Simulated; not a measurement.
# Nb2Na6O8, r2SCAN +U: a self-consistent calculation at fixed positions

Program: an electronic-structure code (development build), plane waves with its own PAW datasets. The cell is disordered. It was generated, and needn't be a real material.

## Input

Lengths are in Å, energies in eV and positions fractional. Keys for the starting density, mixing and convergence are left out.

```yaml
crystal:
  lattice:
    - [6.754737, -0.676801, -1.332672]
    - [1.039936, 5.260908, -0.799783]
    - [0.607531, -0.708292, 5.705789]
  atoms:
    - { symbol: Nb, position: [0.012398, 0.119989, 0.284924] }
    - { symbol: Nb, position: [0.783492, 0.792691, 0.914277] }
    - { symbol: Na, position: [0.721348, 0.26955, 0.790566] }
    - { symbol: Na, position: [0.605943, 0.271773, 0.308584] }
    - { symbol: Na, position: [0.469948, 0.80259, 0.570396] }
    - { symbol: Na, position: [0.308125, 0.321932, 0.636172] }
    - { symbol: Na, position: [0.284494, 0.562144, 0.130996] }
    - { symbol: Na, position: [0.02438, 0.718206, 0.522533] }
    - { symbol: O, position: [0.700793, 0.869148, 0.333233] }
    - { symbol: O, position: [0.493817, 0.024366, 0.966016] }
    - { symbol: O, position: [0.035584, 0.289218, 0.942285] }
    - { symbol: O, position: [0.255561, 0.741397, 0.817954] }
    - { symbol: O, position: [0.497397, 0.60985, 0.875169] }
    - { symbol: O, position: [0.7294, 0.572665, 0.177588] }
    - { symbol: O, position: [0.961887, 0.554967, 0.132851] }
    - { symbol: O, position: [0.260046, 0.151726, 0.943455] }
kpoints:
  mp_grid: { grid: [3, 4, 3], shift: [0.0, 0.0, 0.5] }
magnetization:
  spin_polarized: false
scf:
  occupations: { method: fermi_dirac }
  lower_state_search: "off"
hamiltonian:
  pseudopotentials: { kind: paw }
  xc: r2scan
  hubbard:
    projectors: all-electron-ortho-atomic
    sites: [{ species: Nb, l: d, u_eff: 1.0 }]
basis:
  ecutwfc: 500
```

## Result

- Free energy: -22580.2058 eV per cell, -1411.2629 eV per atom (its zero depends on the PAW datasets)
- Energy extrapolated to zero smearing: -22580.0557 eV per cell
- Valence electrons: 128
- k-points at the start of the run: 19
- Spin: not polarised

Electrons near each atom are the smooth valence density's integral over a sphere (radii in Å: Nb 1.40, Na 1.40, O 0.95). The spheres may overlap, only waves up to 11 Å⁻¹ are summed, and the values aren't ionic charges.

| Atom | Electrons |
|---|---|
| Nb 1 | 11.05 |
| Nb 2 | 11.17 |
| Na 3 | 8.57 |
| Na 4 | 8.59 |
| Na 5 | 8.60 |
| Na 6 | 8.56 |
| Na 7 | 8.61 |
| Na 8 | 8.59 |
| O 9 | 5.53 |
| O 10 | 5.58 |
| O 11 | 5.57 |
| O 12 | 5.48 |
| O 13 | 5.55 |
| O 14 | 5.59 |
| O 15 | 5.62 |
| O 16 | 5.52 |

Eigenvalues of the Hubbard occupation matrices (for one spin):

- Nb 1 4d: 0.16 0.24 0.33 0.53 0.79
- Nb 2 4d: 0.25 0.30 0.34 0.43 0.54

Long-wave Fourier components of the smooth valence density, as the integral over the cell of the density times exp(-iG·r), in electrons:

| h k l | d, Å | Re | Im |
|---|---|---|---|
| 1 0 0 | 6.860 | -2.65 | 4.05 |
| 0 0 1 | 5.600 | 16.3 | 0.54 |
| 0 1 0 | 5.228 | -5.07 | 4.92 |
| 1 0 -1 | 4.443 | -9.11 | 14.1 |
| 1 1 0 | 4.388 | -5.28 | 2.79 |
| 0 1 -1 | 4.375 | -1.48 | -3.53 |
| 1 0 1 | 4.240 | 10.1 | -9.51 |
| 1 -1 0 | 3.961 | 2.84 | 6.87 |
| 1 1 -1 | 3.919 | -9.26 | -6.24 |
| 1 -1 1 | 3.495 | 0.76 | 0.16 |
| 0 1 1 | 3.436 | -8.46 | -1.58 |
| 2 0 0 | 3.430 | -2.78 | -1.78 |
| 1 1 1 | 3.123 | -4.33 | -8.14 |
| 1 -1 -1 | 3.024 | 2.81 | 7.09 |

This state isn't known to be the ground state.
